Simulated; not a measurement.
# GeSrP2O8, a composed functional: a self-consistent calculation at fixed positions

Program: an electronic-structure code (development build), plane waves with its own PAW datasets. The cell matches entry 1563127 of the Crystallography Open Database, at 1.024 times its volume per atom.

## Input

Lengths are in Å, energies in eV and positions fractional. Keys for the starting density, mixing and convergence are left out.

```yaml
crystal:
  lattice:
    - [3.965573, 2.556067, 0.0]
    - [3.965573, -2.556067, 0.0]
    - [0.525454, 0.0, -7.395583]
  atoms:
    - { symbol: Ge, position: [0.0, 0.0, 0.0] }
    - { symbol: Sr, position: [0.0, 0.0, 0.5] }
    - { symbol: P, position: [0.3665, 0.3665, 0.794] }
    - { symbol: P, position: [0.6335, 0.6335, 0.206] }
    - { symbol: O, position: [0.232, 0.232, 0.9533] }
    - { symbol: O, position: [0.768, 0.768, 0.0467] }
    - { symbol: O, position: [0.3095, 0.3095, 0.6023] }
    - { symbol: O, position: [0.6905, 0.6905, 0.3977] }
    - { symbol: O, position: [0.7283, 0.2341, 0.8132] }
    - { symbol: O, position: [0.7659, 0.2717, 0.1868] }
    - { symbol: O, position: [0.2717, 0.7659, 0.1868] }
    - { symbol: O, position: [0.2341, 0.7283, 0.8132] }
kpoints:
  mp_grid: { grid: [4, 4, 3], shift: [0.0, 0.0, 0.5] }
magnetization:
  spin_polarized: false
scf:
  occupations: { method: fermi_dirac }
  lower_state_search: "off"
hamiltonian:
  pseudopotentials: { kind: paw }
  xc: { exchange: r2scan, correlation: pbe }
basis:
  ecutwfc: 500
```

## Result

- Free energy: -13934.6540 eV per cell, -1161.2212 eV per atom (its zero depends on the PAW datasets)
- Energy extrapolated to zero smearing: -13934.6540 eV per cell
- Valence electrons: 82
- k-points at the start of the run: 17
- Spin: not polarised

Electrons near each atom are the smooth valence density's integral over a sphere (radii in Å: Ge 1.40, Sr 1.40, P 1.39, O 0.95). The spheres may overlap, only waves up to 11 Å⁻¹ are summed, and the values aren't ionic charges.

| Atom | Electrons |
|---|---|
| Ge 1 | 14.34 |
| Sr 2 | 7.94 |
| P 3 | 9.55 |
| P 4 | 9.55 |
| O 5 | 6.01 |
| O 6 | 6.01 |
| O 7 | 5.92 |
| O 8 | 5.92 |
| O 9 | 5.98 |
| O 10 | 5.98 |
| O 11 | 5.98 |
| O 12 | 5.98 |

Long-wave Fourier components of the smooth valence density, as the integral over the cell of the density times exp(-iG·r), in electrons:

| h k l | d, Å | Re | Im |
|---|---|---|---|
| 0 0 1 | 7.396 | 17.2 | 0.00 |
| 0 1 0 | 4.294 | 10.8 | 0.00 |
| 1 0 0 | 4.294 | 10.8 | 0.00 |
| 1 1 0 | 3.956 | 18.5 | 0.00 |
| 0 1 1 | 3.777 | 19.7 | 0.00 |
| 1 0 1 | 3.777 | 19.7 | 0.00 |
| 0 0 2 | 3.698 | 9.53 | 0.00 |
| 0 1 -1 | 3.653 | -3.80 | 0.00 |
| 1 0 -1 | 3.653 | -3.80 | 0.00 |
| 1 1 1 | 3.596 | -3.04 | 0.00 |
| 1 1 -1 | 3.389 | 19.5 | 0.00 |
| 0 1 2 | 2.857 | 13.0 | 0.00 |
| 1 0 2 | 2.857 | 13.0 | 0.00 |
| 1 1 2 | 2.802 | -4.53 | 0.00 |

This state isn't known to be the ground state.
